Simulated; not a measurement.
# BeK3O8, r2SCAN: a self-consistent calculation at fixed positions

Program: an electronic-structure code (development build), plane waves with its own PAW datasets. The cell is a crystal's, with a point defect. It was generated, and needn't be a real material.

## Input

Lengths are in Å, energies in eV and positions fractional. Keys for the starting density, mixing and convergence are left out.

```yaml
crystal:
  lattice:
    - [-3.302564, 3.264667, 3.781364]
    - [3.273492, -3.323311, 3.807502]
    - [3.321345, 3.342092, -3.833197]
  atoms:
    - { symbol: Be, position: [0.993343, 0.000543, 0.975795] }
    - { symbol: K, position: [0.498789, 0.48461, 0.012896] }
    - { symbol: K, position: [0.741756, 0.236824, 0.48316] }
    - { symbol: K, position: [0.238195, 0.757109, 0.495776] }
    - { symbol: O, position: [0.30499, 0.316958, 0.275637] }
    - { symbol: O, position: [0.680336, 0.954758, 0.999851] }
    - { symbol: O, position: [0.052504, 0.067629, 0.746234] }
    - { symbol: O, position: [0.951469, 0.688, 0.005526] }
    - { symbol: O, position: [0.213549, 0.220933, 0.412246] }
    - { symbol: O, position: [0.782814, 0.195308, 0.018181] }
    - { symbol: O, position: [0.790309, 0.788919, 0.568533] }
    - { symbol: O, position: [0.186181, 0.775303, 0.992097] }
kpoints:
  mp_grid: { grid: [4, 4, 4], shift: [0.0, 0.0, 0.5] }
magnetization:
  spin_polarized: false
scf:
  occupations: { method: fermi_dirac }
  lower_state_search: "off"
hamiltonian:
  pseudopotentials: { kind: paw }
  xc: r2scan
total_charge: -2
basis:
  ecutwfc: 500
```

## Result

- Free energy: -9249.1815 eV per cell, -770.7651 eV per atom (its zero depends on the PAW datasets)
- Energy extrapolated to zero smearing: -9249.0591 eV per cell
- Valence electrons: 79
- k-points at the start of the run: 32
- Spin: not polarised

Electrons near each atom are the smooth valence density's integral over a sphere (radii in Å: Be 1.31, K 1.40, O 0.95). The spheres may overlap, only waves up to 11 Å⁻¹ are summed, and the values aren't ionic charges.

| Atom | Electrons |
|---|---|
| Be 1 | 3.06 |
| K 2 | 7.93 |
| K 3 | 7.93 |
| K 4 | 7.93 |
| O 5 | 5.83 |
| O 6 | 5.82 |
| O 7 | 5.66 |
| O 8 | 5.74 |
| O 9 | 5.78 |
| O 10 | 5.81 |
| O 11 | 5.60 |
| O 12 | 5.73 |

Long-wave Fourier components of the smooth valence density, as its integral over the cell times exp(-iG·r), in electrons:

| h k l | d, Å | Re | Im |
|---|---|---|---|
| 0 1 -1 | 5.021 | 6.27 | -1.08 |
| 1 0 -1 | 4.997 | 4.79 | -0.06 |
| 0 1 0 | 4.959 | 5.98 | -1.08 |
| 1 0 0 | 4.944 | 6.39 | -0.01 |
| 0 0 1 | 4.680 | 5.17 | -2.25 |
| 1 -1 0 | 4.654 | 5.31 | -0.13 |
| 1 1 -1 | 3.794 | 1.14 | 1.76 |
| 1 -1 1 | 3.303 | -1.13 | -0.03 |
| 1 -1 -1 | 3.297 | -1.57 | -0.55 |
| 1 1 -2 | 2.971 | 11.0 | 11.5 |
| 0 2 -1 | 2.949 | 11.0 | -8.31 |
| 2 0 -1 | 2.933 | 12.1 | -8.92 |
| 1 1 0 | 2.924 | 10.1 | 9.52 |
| 0 1 -2 | 2.774 | -7.88 | 10.9 |

This state isn't known to be the ground state.
